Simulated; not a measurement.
# Cs4Sn2As4, r2SCAN: a self-consistent calculation at fixed positions

Program: an electronic-structure code (development build), plane waves with its own PAW datasets. The cell is strained, with displaced atoms. It was generated, and needn't be a real material.

## Input

Lengths are in Å, energies in eV and positions fractional. Keys for the starting density, mixing and convergence are left out.

```yaml
crystal:
  lattice:
    - [0.122383, -0.084698, 7.152856]
    - [7.527052, -4.127782, 3.752521]
    - [7.100018, 3.550351, -3.494535]
  atoms:
    - { symbol: Cs, position: [0.322481, 0.98476, 0.7151] }
    - { symbol: Cs, position: [0.670856, 0.981838, 0.297996] }
    - { symbol: Cs, position: [0.19971, 0.661406, 0.045896] }
    - { symbol: Cs, position: [0.830725, 0.314166, 0.022178] }
    - { symbol: Sn, position: [0.264103, 0.480148, 0.522471] }
    - { symbol: Sn, position: [0.699873, 0.528103, 0.492643] }
    - { symbol: As, position: [0.317407, 0.767785, 0.426574] }
    - { symbol: As, position: [0.692858, 0.208763, 0.591183] }
    - { symbol: As, position: [0.168103, 0.430409, 0.783853] }
    - { symbol: As, position: [0.783511, 0.61375, 0.204912] }
kpoints:
  mp_grid: { grid: [4, 3, 3], shift: [0.0, 0.5, 0.5] }
magnetization:
  spin_polarized: false
scf:
  occupations: { method: fermi_dirac, width: 0.0536 }
  lower_state_search: "off"
hamiltonian:
  pseudopotentials: { kind: paw }
  xc: r2scan
basis:
  ecutwfc: 500
```

## Result

- Free energy: -54284.0702 eV per cell, -5428.4070 eV per atom (its zero depends on the PAW datasets)
- Energy extrapolated to zero smearing: -54284.0702 eV per cell
- Valence electrons: 124
- k-points at the start of the run: 19
- Spin: not polarised

Electrons near each atom are the smooth valence density's integral over a sphere (radii in Å: Cs 1.40, Sn 1.40, As 1.40). The spheres may overlap, only waves up to 11 Å⁻¹ are summed, and the values aren't ionic charges.

| Atom | Electrons |
|---|---|
| Cs 1 | 6.69 |
| Cs 2 | 6.70 |
| Cs 3 | 6.71 |
| Cs 4 | 6.69 |
| Sn 5 | 12.21 |
| Sn 6 | 12.29 |
| As 7 | 14.17 |
| As 8 | 13.94 |
| As 9 | 14.04 |
| As 10 | 14.02 |

Long-wave Fourier components of the smooth valence density, as its integral over the cell times exp(-iG·r), in electrons:

| h k l | d, Å | Re | Im |
|---|---|---|---|
| 0 1 1 | 7.293 | 33.9 | -2.01 |
| 0 1 0 | 6.950 | -34.9 | 5.22 |
| 0 0 1 | 6.515 | -31.4 | -0.04 |
| 1 1 0 | 6.505 | 4.33 | -0.16 |
| 1 0 -1 | 6.336 | -1.89 | -1.62 |
| 1 1 -1 | 5.257 | -3.22 | -1.40 |
| 1 0 0 | 5.142 | -5.96 | 0.67 |
| 1 2 0 | 4.435 | 28.8 | -2.71 |
| 1 -1 -1 | 4.262 | 19.5 | 4.16 |
| 0 2 1 | 4.247 | -22.9 | 8.69 |
| 1 1 1 | 4.145 | -29.7 | -1.38 |
| 1 0 -2 | 4.113 | -29.4 | -0.96 |
| 1 2 1 | 4.084 | 1.38 | 2.15 |
| 1 -1 -2 | 3.959 | 0.76 | -0.17 |

This state isn't known to be the ground state.
